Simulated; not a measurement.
# S4Sn3Ta, r2SCAN: a self-consistent calculation at fixed positions

Program: an electronic-structure code (development build), plane waves with its own PAW datasets. The cell is a known structure type with other elements put in, then strained and with its atoms displaced. It was generated, and needn't be a real material.

## Input

Lengths are in Å, energies in eV and positions fractional. Keys for the starting density, mixing and convergence are left out.

```yaml
crystal:
  lattice:
    - [-3.672732, 3.655954, 3.670312]
    - [3.658464, -3.661198, 3.661286]
    - [3.67073, 3.659196, -3.675555]
  atoms:
    - { symbol: S, position: [0.334704, 0.345406, 0.374452] }
    - { symbol: S, position: [0.645996, 0.978678, 0.980751] }
    - { symbol: S, position: [0.988749, 0.992723, 0.657475] }
    - { symbol: S, position: [0.027905, 0.648567, 0.022482] }
    - { symbol: Sn, position: [0.005615, 0.470219, 0.535884] }
    - { symbol: Sn, position: [0.504167, 0.996647, 0.476679] }
    - { symbol: Sn, position: [0.521252, 0.497128, 0.998429] }
    - { symbol: Ta, position: [0.007498, 0.983373, 0.998947] }
kpoints:
  mp_grid: { grid: [4, 4, 4], shift: [0.0, 0.0, 0.0] }
magnetization:
  spin_polarized: false
scf:
  occupations: { method: tetrahedron }
  lower_state_search: "off"
hamiltonian:
  pseudopotentials: { kind: paw }
  xc: r2scan
basis:
  ecutwfc: 500
```

## Result

- Free energy: -31685.4905 eV per cell, -3960.6863 eV per atom (its zero depends on the PAW datasets)
- Valence electrons: 79
- k-points at the start of the run: 36
- Spin: not polarised

Electrons near each atom are the smooth valence density's integral over a sphere (radii in Å: S 1.32, Sn 1.40, Ta 1.40). The spheres may overlap, only waves up to 11 Å⁻¹ are summed, and the values aren't ionic charges.

| Atom | Electrons |
|---|---|
| S 1 | 5.41 |
| S 2 | 5.40 |
| S 3 | 5.51 |
| S 4 | 5.48 |
| Sn 5 | 12.00 |
| Sn 6 | 12.01 |
| Sn 7 | 11.97 |
| Ta 8 | 11.80 |

Long-wave Fourier components of the smooth valence density, as its integral over the cell times exp(-iG·r), in electrons:

| h k l | d, Å | Re | Im |
|---|---|---|---|
| 1 0 -1 | 5.194 | 3.32 | -2.07 |
| 0 1 -1 | 5.182 | 1.39 | 6.97 |
| 1 -1 0 | 5.179 | 2.34 | 1.09 |
| 0 0 1 | 5.176 | 2.44 | 1.55 |
| 1 0 0 | 5.175 | 2.79 | 0.16 |
| 0 1 0 | 5.173 | 2.68 | -0.33 |
| 1 1 -1 | 3.666 | 28.5 | 0.51 |
| 1 -1 -1 | 3.665 | 27.9 | -4.66 |
| 1 -1 1 | 3.658 | 25.9 | -4.56 |
| 1 1 -2 | 2.997 | -1.88 | 4.57 |
| 1 0 -2 | 2.995 | -3.60 | 13.1 |
| 2 -1 -1 | 2.995 | -3.06 | -3.02 |
| 2 0 -1 | 2.994 | -1.77 | -10.4 |
| 0 1 -2 | 2.991 | -3.06 | -1.18 |

This state isn't known to be the ground state.
